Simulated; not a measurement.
# N8, PBEsol: a self-consistent calculation at fixed positions

Program: an electronic-structure code (development build), plane waves with its own PAW datasets. The cell is strained, with displaced atoms. It was generated, and needn't be a real material.

## Input

Lengths are in Å, energies in eV and positions fractional. Keys for the starting density, mixing and convergence are left out.

```yaml
crystal:
  lattice:
    - [5.82035667, -0.00494959, -9.703e-05]
    - [-0.00494959, 5.79370921, -0.02705093]
    - [-9.703e-05, -0.02705093, 5.73984989]
  atoms:
    - { symbol: "N", position: [0.05279131, 0.05578234, 0.05189569] }
    - { symbol: "N", position: [0.4455393, 0.94381742, 0.55363576] }
    - { symbol: "N", position: [0.55366725, 0.44207794, 0.95071313] }
    - { symbol: "N", position: [0.94389876, 0.55203306, 0.44879816] }
    - { symbol: "N", position: [0.95045907, 0.94545935, 0.94528395] }
    - { symbol: "N", position: [0.55193844, 0.05184698, 0.44745806] }
    - { symbol: "N", position: [0.44506209, 0.55520192, 0.05190195] }
    - { symbol: "N", position: [0.05552842, 0.44181819, 0.55715089] }
kpoints:
  mp_grid: { grid: [3, 3, 3], shift: [0.5, 0.0, 0.0] }
magnetization:
  spin_polarized: false
scf:
  occupations: { method: fermi_dirac }
  lower_state_search: "off"
hamiltonian:
  pseudopotentials: { kind: paw }
  xc: pbesol
basis:
  ecutwfc: 420
```

## Result

- Free energy: -3027.6340 eV per cell, -378.4542 eV per atom (its zero depends on the PAW datasets)
- Energy extrapolated to zero smearing: -3027.6340 eV per cell
- Valence electrons: 40
- k-points at the start of the run: 14
- Spin: not polarised

Electrons near each atom are the smooth valence density's integral over a sphere (radii in Å: N 1.02). The spheres may overlap, only waves up to 11 Å⁻¹ are summed, and the values aren't ionic charges.

| Atom | Electrons |
|---|---|
| N 1 | 5.67 |
| N 2 | 5.62 |
| N 3 | 5.61 |
| N 4 | 5.49 |
| N 5 | 5.67 |
| N 6 | 5.62 |
| N 7 | 5.61 |
| N 8 | 5.49 |

Long-wave Fourier components of the smooth valence density, as its integral over the cell times exp(-iG·r), in electrons:

| h k l | d, Å | Re | Im |
|---|---|---|---|
| 1 0 0 | 5.820 | 0.01 | -0.17 |
| 0 1 0 | 5.793 | 0.06 | -0.15 |
| 0 0 1 | 5.740 | 0.07 | 0.19 |
| 1 -1 0 | 4.110 | 0.00 | 0.07 |
| 1 1 0 | 4.103 | 0.05 | -0.28 |
| 0 1 -1 | 4.097 | -0.06 | -0.11 |
| 1 0 -1 | 4.087 | -0.02 | -0.32 |
| 1 0 1 | 4.087 | 0.19 | 0.16 |
| 0 1 1 | 4.059 | -0.06 | -0.05 |
| 1 -1 1 | 3.352 | 23.3 | -0.25 |
| 1 1 -1 | 3.348 | 23.5 | 0.34 |
| 1 -1 -1 | 3.331 | 23.2 | -0.09 |
| 1 1 1 | 3.327 | 23.4 | 0.14 |
| 2 0 0 | 2.910 | 19.4 | 0.03 |

This state isn't known to be the ground state.
